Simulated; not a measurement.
# Sr3As3S3, r2SCAN: a self-consistent calculation at fixed positions

Program: an electronic-structure code (development build), plane waves with its own PAW datasets. The cell is a known structure type with other elements put in, then strained and with its atoms displaced. It was generated, and needn't be a real material.

## Input

Lengths are in Å, energies in eV and positions fractional. Keys for the starting density, mixing and convergence are left out.

```yaml
crystal:
  lattice:
    - [3.928445, 6.806188, -0.000472]
    - [-3.935702, 6.810378, 0.008393]
    - [-0.005191, 0.002678, 4.591945]
  atoms:
    - { symbol: Sr, position: [0.581339, 0.46914, 0.53309] }
    - { symbol: Sr, position: [0.381798, 0.004253, 0.520019] }
    - { symbol: Sr, position: [0.038099, 0.572198, 0.502495] }
    - { symbol: As, position: [0.982246, 0.971917, 0.473697] }
    - { symbol: As, position: [0.343594, 0.336097, 0.997506] }
    - { symbol: As, position: [0.706516, 0.655634, 0.066982] }
    - { symbol: S, position: [0.157296, 0.804566, 0.963155] }
    - { symbol: S, position: [0.763818, 0.969076, 0.063756] }
    - { symbol: S, position: [0.951729, 0.269847, 0.984091] }
kpoints:
  mp_grid: { grid: [3, 3, 4], shift: [0.0, 0.0, 0.5] }
magnetization:
  spin_polarized: false
scf:
  occupations: { method: fermi_dirac }
  lower_state_search: "off"
hamiltonian:
  pseudopotentials: { kind: paw }
  xc: r2scan
basis:
  ecutwfc: 500
```

## Result

- Free energy: -27981.6036 eV per cell, -3109.0671 eV per atom (its zero depends on the PAW datasets)
- Energy extrapolated to zero smearing: -27981.5087 eV per cell
- Valence electrons: 93
- k-points at the start of the run: 18
- Spin: not polarised

Electrons near each atom are the smooth valence density's integral over a sphere (radii in Å: Sr 1.40, As 1.40, S 1.32). The spheres may overlap, only waves up to 11 Å⁻¹ are summed, and the values aren't ionic charges.

| Atom | Electrons |
|---|---|
| Sr 1 | 7.97 |
| Sr 2 | 7.94 |
| Sr 3 | 8.05 |
| As 4 | 13.84 |
| As 5 | 13.89 |
| As 6 | 13.94 |
| S 7 | 5.15 |
| S 8 | 5.07 |
| S 9 | 5.08 |

Long-wave Fourier components of the smooth valence density, as its integral over the cell times exp(-iG·r), in electrons:

| h k l | d, Å | Re | Im |
|---|---|---|---|
| 0 1 0 | 6.813 | -2.48 | 4.43 |
| 1 1 0 | 6.808 | -1.02 | 4.48 |
| 1 0 0 | 6.807 | 5.28 | 2.19 |
| 0 0 1 | 4.592 | 4.12 | -4.81 |
| 1 2 0 | 3.933 | 21.2 | 1.25 |
| 1 -1 0 | 3.932 | 26.2 | -10.3 |
| 2 1 0 | 3.929 | 26.8 | 7.07 |
| 0 1 1 | 3.812 | -9.51 | -5.11 |
| 1 0 -1 | 3.809 | -18.2 | 4.58 |
| 1 1 1 | 3.809 | -16.3 | 4.30 |
| 1 1 -1 | 3.805 | -14.5 | -1.23 |
| 1 0 1 | 3.804 | -4.65 | 1.57 |
| 0 1 -1 | 3.803 | -18.4 | -3.16 |
| 0 2 0 | 3.407 | 11.4 | 4.77 |

This state isn't known to be the ground state.
